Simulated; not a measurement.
# Ni2O2, PBE +U: a self-consistent calculation at fixed positions

Program: an electronic-structure code (development build), plane waves with its own PAW datasets. The cell is a known structure type with other elements put in, at an estimated volume. It was generated, and needn't be a real material.

## Input

Lengths are in Å, energies in eV and positions fractional. Keys for the starting density, mixing and convergence are left out.

```yaml
crystal:
  lattice:
    - [4.18597161, 2.0929858, 2.0929858]
    - [2.0929858, 4.18597161, 2.0929858]
    - [2.0929858, 2.0929858, 4.18597161]
  atoms:
    - { symbol: Ni, position: [0.0, 0.0, 0.0], spin: 2.0 }
    - { symbol: Ni, position: [0.5, 0.5, 0.5], spin: -2.0 }
    - { symbol: O, position: [0.25, 0.25, 0.25] }
    - { symbol: O, position: [0.75, 0.75, 0.75] }
kpoints:
  mp_grid: { grid: [7, 7, 7], shift: [0.0, 0.0, 0.0] }
magnetization:
  spin_polarized: true
scf:
  occupations: { method: gaussian, width: 0.0604 }
hamiltonian:
  pseudopotentials: { kind: paw }
  xc: pbe
  hubbard:
    projectors: all-electron-ortho-atomic
    sites: [{ species: Ni, l: d, u_eff: 6.75 }]
basis:
  ecutwfc: 420
```

## Result

- Free energy: -12809.4238 eV per cell, -3202.3560 eV per atom (its zero depends on the PAW datasets)
- Energy extrapolated to zero smearing: -12809.4238 eV per cell
- Valence electrons: 48
- k-points at the start of the run: 44
- Spin: collinear
- Total spin moment of the cell: about 0.0 μB

Electrons near each atom are the smooth valence density's integral over a sphere (radii in Å: Ni 1.38, O 0.95). The spheres may overlap, only waves up to 11 Å⁻¹ are summed, and the values aren't ionic charges. The spin moments are the program's own, from other spheres that don't overlap.

| Atom | Electrons | Spin moment, μB |
|---|---|---|
| Ni 1 | 17.60 | 1.68 |
| Ni 2 | 17.60 | -1.68 |
| O 3 | 5.73 | 0.00 |
| O 4 | 5.73 | 0.00 |

Long-wave Fourier components of the smooth valence density, as its integral over the cell times exp(-iG·r), in electrons:

| h k l | d, Å | Re | Im |
|---|---|---|---|
| 0 1 1 | 2.417 | 16.4 | 0.00 |
| 1 0 1 | 2.417 | 16.4 | 0.00 |
| 1 1 0 | 2.417 | 16.4 | 0.00 |
| 2 2 2 | 2.417 | 16.4 | 0.00 |
| 1 1 2 | 2.093 | 28.1 | 0.00 |
| 1 2 1 | 2.093 | 28.1 | 0.00 |
| 2 1 1 | 2.093 | 28.1 | 0.00 |
| 0 1 -1 | 1.480 | 19.0 | 0.00 |
| 1 0 -1 | 1.480 | 19.0 | 0.00 |
| 1 -1 0 | 1.480 | 19.0 | 0.00 |
| 2 3 3 | 1.480 | 19.0 | 0.00 |
| 3 2 3 | 1.480 | 19.0 | 0.00 |
| 3 3 2 | 1.480 | 19.0 | 0.00 |
| 0 0 2 | 1.262 | 10.0 | 0.00 |

This state isn't known to be the ground state.
